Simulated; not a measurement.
# Lu6NaBi2, PBE: a self-consistent calculation at fixed positions

Program: an electronic-structure code (development build), plane waves with its own PAW datasets. The cell is a known structure type with other elements put in, at an estimated volume. It was generated, and needn't be a real material.

## Input

Lengths are in Å, energies in eV and positions fractional. Keys for the starting density, mixing and convergence are left out.

```yaml
crystal:
  lattice:
    - [4.061913, 7.035437, 0.0]
    - [-4.061913, 7.035437, 0.0]
    - [0.0, 0.0, 4.364444]
  atoms:
    - { symbol: Lu, position: [0.2407, 0.7593, 0.0] }
    - { symbol: Lu, position: [0.7593, 0.0, 0.0] }
    - { symbol: Lu, position: [0.0, 0.2407, 0.0] }
    - { symbol: Na, position: [0.0, 0.0, 0.5] }
    - { symbol: Lu, position: [0.6041, 0.3959, 0.5] }
    - { symbol: Lu, position: [0.3959, 0.0, 0.5] }
    - { symbol: Lu, position: [0.0, 0.6041, 0.5] }
    - { symbol: Bi, position: [0.3333, 0.3334, 0.0] }
    - { symbol: Bi, position: [0.6667, 0.6666, 0.0] }
kpoints:
  mp_grid: { grid: [3, 3, 4], shift: [0.0, 0.0, 0.0] }
magnetization:
  spin_polarized: false
scf:
  occupations: { method: fermi_dirac }
  lower_state_search: "off"
hamiltonian:
  pseudopotentials: { kind: paw }
  xc: pbe
basis:
  ecutwfc: 420
```

## Result

- Free energy: -114674.7384 eV per cell, -12741.6376 eV per atom (its zero depends on the PAW datasets)
- Energy extrapolated to zero smearing: -114674.5508 eV per cell
- Valence electrons: 189
- k-points at the start of the run: 12
- Spin: not polarised

Electrons near each atom are the smooth valence density's integral over a sphere (radii in Å: Lu 1.40, Na 1.40, Bi 1.40). The spheres may overlap, only waves up to 11 Å⁻¹ are summed, and the values aren't ionic charges.

| Atom | Electrons |
|---|---|
| Lu 1 | 22.85 |
| Lu 2 | 22.85 |
| Lu 3 | 22.85 |
| Na 4 | 8.73 |
| Lu 5 | 22.75 |
| Lu 6 | 22.75 |
| Lu 7 | 22.75 |
| Bi 8 | 13.04 |
| Bi 9 | 13.04 |

Long-wave Fourier components of the smooth valence density, as its integral over the cell times exp(-iG·r), in electrons:

| h k l | d, Å | Re | Im |
|---|---|---|---|
| 0 1 0 | 7.035 | 7.44 | 0.00 |
| 1 0 0 | 7.035 | 7.45 | 0.00 |
| 1 1 0 | 7.035 | 7.45 | 0.00 |
| 0 0 1 | 4.364 | 14.1 | 0.00 |
| 1 -1 0 | 4.062 | -15.6 | -5.96 |
| 1 2 0 | 4.062 | -15.6 | -5.96 |
| 2 1 0 | 4.062 | -15.6 | 5.96 |
| 0 1 1 | 3.709 | 15.7 | 0.00 |
| 0 1 -1 | 3.709 | 15.7 | 0.00 |
| 1 0 1 | 3.709 | 15.7 | 0.00 |
| 1 0 -1 | 3.709 | 15.7 | 0.00 |
| 1 1 1 | 3.709 | 15.7 | 0.00 |
| 1 1 -1 | 3.709 | 15.7 | 0.00 |
| 0 2 0 | 3.518 | 7.66 | 0.00 |

This state isn't known to be the ground state.
